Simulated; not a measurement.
# SnSe4Cu2Zn, a composed functional: a self-consistent calculation at fixed positions

Program: an electronic-structure code (development build), plane waves with its own PAW datasets. The cell is strained, with displaced atoms. It was generated, and needn't be a real material.

## Input

Lengths are in Å, energies in eV and positions fractional. Keys for the starting density, mixing and convergence are left out.

```yaml
crystal:
  lattice:
    - [-0.00285, 5.789972, -0.049959]
    - [5.842116, -0.00285, -0.133366]
    - [3.052547, 2.94335, -6.010152]
  atoms:
    - { symbol: Sn, position: [0.530598, 0.474404, 0.98794] }
    - { symbol: Se, position: [0.63152, 0.619491, 0.277607] }
    - { symbol: Se, position: [0.368376, 0.920922, 0.734143] }
    - { symbol: Se, position: [0.115574, 0.080584, 0.258076] }
    - { symbol: Se, position: [0.880066, 0.373128, 0.750855] }
    - { symbol: Cu, position: [0.765242, 0.27202, 0.480571] }
    - { symbol: Cu, position: [0.242218, 0.697179, 0.504367] }
    - { symbol: Zn, position: [0.009279, 0.00772, 0.012247] }
kpoints:
  mp_grid: { grid: [4, 4, 3], shift: [0.0, 0.5, 0.0] }
magnetization:
  spin_polarized: false
scf:
  occupations: { method: fermi_dirac, width: 0.0219 }
  lower_state_search: "off"
hamiltonian:
  pseudopotentials: { kind: paw }
  xc: { exchange: { slater: 0.14, pbe: 0.86 }, correlation: vwn5 }
basis:
  ecutwfc: 420
```

## Result

- Free energy: -44641.7226 eV per cell, -5580.2153 eV per atom (its zero depends on the PAW datasets)
- Energy extrapolated to zero smearing: -44641.7226 eV per cell
- Valence electrons: 128
- k-points at the start of the run: 24
- Spin: not polarised

Electrons near each atom are the smooth valence density's integral over a sphere (radii in Å: Sn 1.40, Se 1.40, Cu 1.40, Zn 1.40). The spheres may overlap, only waves up to 11 Å⁻¹ are summed, and the values aren't ionic charges.

| Atom | Electrons |
|---|---|
| Sn 1 | 12.23 |
| Se 2 | 15.11 |
| Se 3 | 14.99 |
| Se 4 | 15.12 |
| Se 5 | 15.30 |
| Cu 6 | 18.50 |
| Cu 7 | 18.53 |
| Zn 8 | 11.34 |

Long-wave Fourier components of the smooth valence density, as its integral over the cell times exp(-iG·r), in electrons:

| h k l | d, Å | Re | Im |
|---|---|---|---|
| 0 0 1 | 5.913 | -17.2 | -1.43 |
| 0 1 1 | 5.331 | 10.7 | -4.80 |
| 1 0 1 | 5.235 | 2.88 | -0.71 |
| 1 0 0 | 5.165 | 3.53 | 1.70 |
| 0 1 0 | 5.143 | -4.10 | -3.58 |
| 1 -1 0 | 4.114 | -12.6 | -7.08 |
| 1 1 1 | 4.107 | -11.5 | -8.72 |
| 1 1 2 | 3.445 | 50.0 | 50.1 |
| 1 -1 -1 | 3.409 | 45.8 | 38.4 |
| 1 -1 1 | 3.346 | 45.3 | -50.1 |
| 0 1 2 | 3.338 | -7.12 | -7.93 |
| 1 1 0 | 3.306 | 47.1 | -44.4 |
| 1 0 2 | 3.285 | -8.28 | -1.76 |
| 1 0 -1 | 3.233 | -3.38 | 2.84 |

This state isn't known to be the ground state.
